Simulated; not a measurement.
# Eu4Cd4P6, r2SCAN: a self-consistent calculation at fixed positions

Program: an electronic-structure code (development build), plane waves with its own PAW datasets. The cell is a known structure type with other elements put in, then strained and with its atoms displaced. It was generated, and needn't be a real material.

## Input

Lengths are in Å, energies in eV and positions fractional. Keys for the starting density, mixing and convergence are left out.

```yaml
crystal:
  lattice:
    - [-0.06721, 4.354677, -0.022812]
    - [7.937422, -2.301341, -0.151878]
    - [-0.680428, 2.241356, -9.482672]
  atoms:
    - { symbol: Eu, position: [0.250392, 0.857034, 0.329851] }
    - { symbol: Eu, position: [0.707573, 0.123737, 0.680492] }
    - { symbol: Eu, position: [0.382604, 0.724315, 0.949144] }
    - { symbol: Eu, position: [0.592978, 0.252578, 0.048479] }
    - { symbol: Cd, position: [0.059544, 0.778357, 0.693995] }
    - { symbol: Cd, position: [0.924284, 0.232613, 0.3156] }
    - { symbol: Cd, position: [0.41353, 0.476453, 0.655705] }
    - { symbol: Cd, position: [0.58396, 0.52436, 0.33657] }
    - { symbol: P, position: [0.095054, 0.035584, 0.877739] }
    - { symbol: P, position: [0.927349, 0.969734, 0.127444] }
    - { symbol: P, position: [0.144602, 0.495279, 0.170961] }
    - { symbol: P, position: [0.861214, 0.510093, 0.829466] }
    - { symbol: P, position: [0.374501, 0.210879, 0.478666] }
    - { symbol: P, position: [0.616326, 0.778855, 0.53146] }
kpoints:
  mp_grid: { grid: [5, 3, 2], shift: [0.5, 0.0, 0.5] }
magnetization:
  spin_polarized: false
scf:
  occupations: { method: fermi_dirac }
  lower_state_search: standard
hamiltonian:
  pseudopotentials: { kind: paw }
  xc: r2scan
basis:
  ecutwfc: 500
```

## Result

- Free energy: -72730.6263 eV per cell, -5195.0447 eV per atom (its zero depends on the PAW datasets)
- Energy extrapolated to zero smearing: -72730.3491 eV per cell
- Valence electrons: 178
- k-points at the start of the run: 15
- Spin: not polarised

Electrons near each atom are the smooth valence density's integral over a sphere (radii in Å: Eu 1.40, Cd 1.40, P 1.39). The spheres may overlap, only waves up to 11 Å⁻¹ are summed, and the values aren't ionic charges.

| Atom | Electrons |
|---|---|
| Eu 1 | 14.73 |
| Eu 2 | 14.75 |
| Eu 3 | 14.74 |
| Eu 4 | 14.72 |
| Cd 5 | 18.90 |
| Cd 6 | 18.86 |
| Cd 7 | 18.77 |
| Cd 8 | 18.77 |
| P 9 | 4.51 |
| P 10 | 4.46 |
| P 11 | 4.57 |
| P 12 | 4.57 |
| P 13 | 4.54 |
| P 14 | 4.57 |

Long-wave Fourier components of the smooth valence density, as its integral over the cell times exp(-iG·r), in electrons:

| h k l | d, Å | Re | Im |
|---|---|---|---|
| 0 0 1 | 9.482 | -17.1 | 0.81 |
| 0 1 0 | 7.894 | -12.2 | 1.01 |
| 0 1 -1 | 6.213 | 24.6 | -2.65 |
| 0 1 1 | 5.931 | -12.3 | 1.99 |
| 0 0 2 | 4.741 | -29.8 | 1.70 |
| 0 1 -2 | 4.152 | 11.2 | -0.34 |
| 1 -1 1 | 4.149 | -12.2 | 0.25 |
| 1 -1 0 | 4.107 | -7.13 | -2.27 |
| 1 0 0 | 4.068 | -16.0 | -1.21 |
| 1 0 1 | 4.066 | 3.47 | -2.67 |
| 0 1 2 | 3.982 | -5.07 | -2.81 |
| 0 2 0 | 3.947 | -19.6 | -2.51 |
| 0 2 -1 | 3.707 | -21.2 | -6.17 |
| 0 2 1 | 3.584 | -6.94 | -2.06 |

This state isn't known to be the ground state.
